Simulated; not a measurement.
# C3ONSH9, a composed functional: a self-consistent calculation at fixed positions

Program: an electronic-structure code (development build), plane waves with its own PAW datasets. The system is an isolated atom, molecule or cluster in a periodic box.

## Input

Lengths are in Å, energies in eV and positions fractional. Keys for the starting density, mixing and convergence are left out.

```yaml
crystal:
  lattice:
    - [15.78598, 0.0, 0.0]
    - [0.0, 14.700945, 0.0]
    - [0.0, 0.0, 15.147731]
  atoms:
    - { symbol: C, position: [0.374068749, 0.436461912, 0.41276923] }
    - { symbol: O, position: [0.461379658, 0.433376037, 0.416342246] }
    - { symbol: C, position: [0.481889769, 0.531393265, 0.432215276] }
    - { symbol: C, position: [0.475997777, 0.563136423, 0.526978713] }
    - { symbol: "N", position: [0.525479498, 0.499867598, 0.583831316] }
    - { symbol: S, position: [0.627305345, 0.536176717, 0.577992798] }
    - { symbol: H, position: [0.342067871, 0.457300862, 0.47280948] }
    - { symbol: H, position: [0.347297471, 0.475743906, 0.356480872] }
    - { symbol: H, position: [0.353426184, 0.367314923, 0.401528403] }
    - { symbol: H, position: [0.550385382, 0.541982017, 0.409128583] }
    - { symbol: H, position: [0.443479331, 0.579581215, 0.388697057] }
    - { symbol: H, position: [0.495899187, 0.632685077, 0.530873494] }
    - { symbol: H, position: [0.407419216, 0.551829116, 0.54451875] }
    - { symbol: H, position: [0.498763463, 0.515315565, 0.643519128] }
    - { symbol: H, position: [0.657932129, 0.472179719, 0.518810408] }
kpoints:
  mp_grid: { grid: [1, 1, 1], shift: [0.0, 0.0, 0.0] }
magnetization:
  spin_polarized: false
scf:
  occupations: { method: fermi_dirac }
  lower_state_search: "off"
hamiltonian:
  pseudopotentials: { kind: paw }
  xc: { exchange: { slater: 0.71, b88: 0.29 }, correlation: pbesol }
basis:
  ecutwfc: 420
```

## Result

- Free energy: -2664.0447 eV per cell, -177.6030 eV per atom (its zero depends on the PAW datasets)
- Energy extrapolated to zero smearing: -2664.0447 eV per cell
- Valence electrons: 38
- k-points at the start of the run: 1
- Spin: not polarised

Electrons near each atom are the smooth valence density's integral over a sphere (radii in Å: C 1.06, O 0.95, N 1.02, S 1.32, H 0.66). The spheres may overlap, only waves up to 11 Å⁻¹ are summed, and the values aren't ionic charges.

| Atom | Electrons |
|---|---|
| C 1 | 4.88 |
| O 2 | 5.89 |
| C 3 | 4.55 |
| C 4 | 4.71 |
| N 5 | 5.36 |
| S 6 | 5.80 |
| H 7 | 0.88 |
| H 8 | 0.84 |
| H 9 | 0.88 |
| H 10 | 0.80 |
| H 11 | 0.81 |
| H 12 | 0.89 |
| H 13 | 0.83 |
| H 14 | 0.94 |
| H 15 | 0.71 |

Long-wave Fourier components of the smooth valence density, as its integral over the cell times exp(-iG·r), in electrons:

| h k l | d, Å | Re | Im |
|---|---|---|---|
| 1 0 0 | 15.786 | -32.1 | -2.36 |
| 0 0 1 | 15.148 | -32.7 | -2.09 |
| 0 1 0 | 14.701 | -34.9 | 0.08 |
| 1 0 1 | 10.930 | 22.0 | 3.58 |
| 1 0 -1 | 10.930 | 33.5 | 0.16 |
| 1 1 0 | 10.758 | 26.7 | 1.22 |
| 1 -1 0 | 10.758 | 32.2 | 2.34 |
| 0 1 1 | 10.550 | 27.1 | 1.20 |
| 0 1 -1 | 10.550 | 32.9 | -1.94 |
| 1 1 1 | 8.771 | -15.7 | -1.07 |
| 1 1 -1 | 8.771 | -30.6 | -0.20 |
| 1 -1 1 | 8.771 | -24.7 | -4.30 |
| 1 -1 -1 | 8.771 | -30.7 | 0.02 |
| 2 0 0 | 7.893 | 18.9 | 4.10 |

This state isn't known to be the ground state.
